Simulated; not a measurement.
# Pd2Ag2Se7, a composed functional: a self-consistent calculation at fixed positions

Program: an electronic-structure code (development build), plane waves with its own PAW datasets. The cell is a crystal's, with a point defect. It was generated, and needn't be a real material.

## Input

Lengths are in Å, energies in eV and positions fractional. Keys for the starting density, mixing and convergence are left out.

```yaml
crystal:
  lattice:
    - [-3.123372, -0.028761, 7.994119]
    - [0.029696, 3.932495, -0.004538]
    - [-8.485218, -0.05926, 0.222289]
  atoms:
    - { symbol: Pd, position: [0.01124, 0.978983, 0.993117] }
    - { symbol: Pd, position: [0.495043, 0.021333, 0.495025] }
    - { symbol: Ag, position: [0.251372, 0.443431, 0.247943] }
    - { symbol: Ag, position: [0.74509, 0.557386, 0.746797] }
    - { symbol: Se, position: [0.010024, 0.023274, 0.699883] }
    - { symbol: Se, position: [0.493997, 0.019685, 0.805006] }
    - { symbol: Se, position: [0.005506, 0.988421, 0.290827] }
    - { symbol: Se, position: [0.503252, 0.975721, 0.200066] }
    - { symbol: Se, position: [0.230426, 0.413441, 0.961797] }
    - { symbol: Se, position: [0.276878, 0.41314, 0.545125] }
    - { symbol: Se, position: [0.73442, 0.582107, 0.458342] }
kpoints:
  mp_grid: { grid: [3, 5, 3], shift: [0.0, 0.5, 0.0] }
magnetization:
  spin_polarized: false
scf:
  occupations: { method: fermi_dirac }
  lower_state_search: "off"
hamiltonian:
  pseudopotentials: { kind: paw }
  xc: { exchange: slater, correlation: pbe }
basis:
  ecutwfc: 420
```

## Result

- Free energy: -65809.5399 eV per cell, -5982.6854 eV per atom (its zero depends on the PAW datasets)
- Energy extrapolated to zero smearing: -65809.4351 eV per cell
- Valence electrons: 186
- k-points at the start of the run: 23
- Spin: not polarised

Electrons near each atom are the smooth valence density's integral over a sphere (radii in Å: Pd 1.40, Ag 1.40, Se 1.40). The spheres may overlap, only waves up to 11 Å⁻¹ are summed, and the values aren't ionic charges.

| Atom | Electrons |
|---|---|
| Pd 1 | 17.17 |
| Pd 2 | 17.31 |
| Ag 3 | 18.05 |
| Ag 4 | 17.95 |
| Se 5 | 14.79 |
| Se 6 | 14.77 |
| Se 7 | 14.77 |
| Se 8 | 14.72 |
| Se 9 | 14.84 |
| Se 10 | 14.89 |
| Se 11 | 14.79 |

Long-wave Fourier components of the smooth valence density, as its integral over the cell times exp(-iG·r), in electrons:

| h k l | d, Å | Re | Im |
|---|---|---|---|
| 1 0 0 | 7.910 | -2.92 | -18.1 |
| 0 0 1 | 7.822 | -13.2 | 3.65 |
| 1 0 1 | 7.110 | -1.75 | -14.4 |
| 1 0 -1 | 4.721 | 38.7 | -14.7 |
| 2 0 1 | 4.257 | 12.3 | -10.1 |
| 1 0 2 | 4.216 | -8.87 | -11.4 |
| 2 0 0 | 3.955 | 11.6 | -5.13 |
| 0 1 0 | 3.932 | 17.0 | -7.30 |
| 0 0 2 | 3.911 | -10.4 | 5.66 |
| 2 0 2 | 3.555 | -11.3 | -2.83 |
| 0 1 -1 | 3.531 | 10.6 | 0.64 |
| 1 -1 0 | 3.523 | 29.6 | 5.25 |
| 1 1 0 | 3.519 | -25.6 | 8.82 |
| 0 1 1 | 3.495 | 11.2 | -4.83 |

This state isn't known to be the ground state.
